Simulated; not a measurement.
# Cs2S4Ag6, a composed functional: a self-consistent calculation at fixed positions

Program: an electronic-structure code (development build), plane waves with its own PAW datasets. The cell is a known structure type with other elements put in, at an estimated volume, with no exact symmetry. It was generated, and needn't be a real material.

## Input

Lengths are in Å, energies in eV and positions fractional. Keys for the starting density, mixing and convergence are left out.

```yaml
crystal:
  lattice:
    - [0.02181218, 4.32316437, 0.01403167]
    - [8.08893493, -2.12079367, -0.05992729]
    - [3.56820395, -0.00912266, -8.13961178]
  atoms:
    - { symbol: Cs, position: [0.135806, 0.272901, 0.958585] }
    - { symbol: Cs, position: [0.864036, 0.724906, 0.040417] }
    - { symbol: S, position: [0.196676, 0.382245, 0.319634] }
    - { symbol: S, position: [0.803633, 0.611761, 0.683698] }
    - { symbol: Ag, position: [0.594441, 0.192446, 0.351383] }
    - { symbol: Ag, position: [0.417142, 0.812457, 0.644161] }
    - { symbol: Ag, position: [0.674722, 0.375729, 0.572686] }
    - { symbol: Ag, position: [0.31075, 0.61755, 0.427792] }
    - { symbol: Ag, position: [0.067629, 0.115298, 0.601989] }
    - { symbol: Ag, position: [0.950098, 0.886469, 0.397151] }
    - { symbol: S, position: [0.516101, 0.039483, 0.763911] }
    - { symbol: S, position: [0.477193, 0.959272, 0.233829] }
kpoints:
  mp_grid: { grid: [4, 3, 3], shift: [0.5, 0.5, 0.0] }
magnetization:
  spin_polarized: false
scf:
  occupations: { method: methfessel_paxton, width: 0.2786 }
  lower_state_search: "off"
hamiltonian:
  pseudopotentials: { kind: paw }
  xc: { exchange: pbe, correlation: pbe }
basis:
  ecutwfc: 420
```

## Result

- Free energy: -60497.6986 eV per cell, -5041.4749 eV per atom (its zero depends on the PAW datasets)
- Energy extrapolated to zero smearing: -60497.6993 eV per cell
- Valence electrons: 156
- k-points at the start of the run: 18
- Spin: not polarised

Electrons near each atom are the smooth valence density's integral over a sphere (radii in Å: Cs 1.40, S 1.32, Ag 1.40). The spheres may overlap, only waves up to 11 Å⁻¹ are summed, and the values aren't ionic charges.

| Atom | Electrons |
|---|---|
| Cs 1 | 6.70 |
| Cs 2 | 6.70 |
| S 3 | 5.32 |
| S 4 | 5.28 |
| Ag 5 | 18.08 |
| Ag 6 | 18.07 |
| Ag 7 | 18.09 |
| Ag 8 | 18.07 |
| Ag 9 | 18.12 |
| Ag 10 | 18.10 |
| S 11 | 5.36 |
| S 12 | 5.34 |

Long-wave Fourier components of the smooth valence density, as the integral over the cell of the density times exp(-iG·r), in electrons:

| h k l | d, Å | Re | Im |
|---|---|---|---|
| 0 0 1 | 8.116 | -71.1 | -0.23 |
| 0 1 0 | 7.397 | 14.1 | -1.01 |
| 0 1 1 | 7.092 | -5.47 | 0.74 |
| 0 1 -1 | 4.611 | -1.87 | 0.25 |
| 0 1 2 | 4.391 | -14.5 | -0.35 |
| 1 0 0 | 4.163 | -8.92 | -1.38 |
| 1 -1 0 | 4.136 | -4.42 | -1.40 |
| 0 0 2 | 4.058 | 14.1 | -0.18 |
| 0 2 1 | 4.044 | -1.49 | -0.58 |
| 1 -1 -1 | 3.879 | 6.81 | -0.25 |
| 1 0 1 | 3.878 | 9.49 | 0.24 |
| 0 2 0 | 3.698 | -16.5 | 0.64 |
| 1 0 -1 | 3.551 | 5.90 | 2.51 |
| 0 2 2 | 3.546 | 2.75 | 0.62 |

This state isn't known to be the ground state.
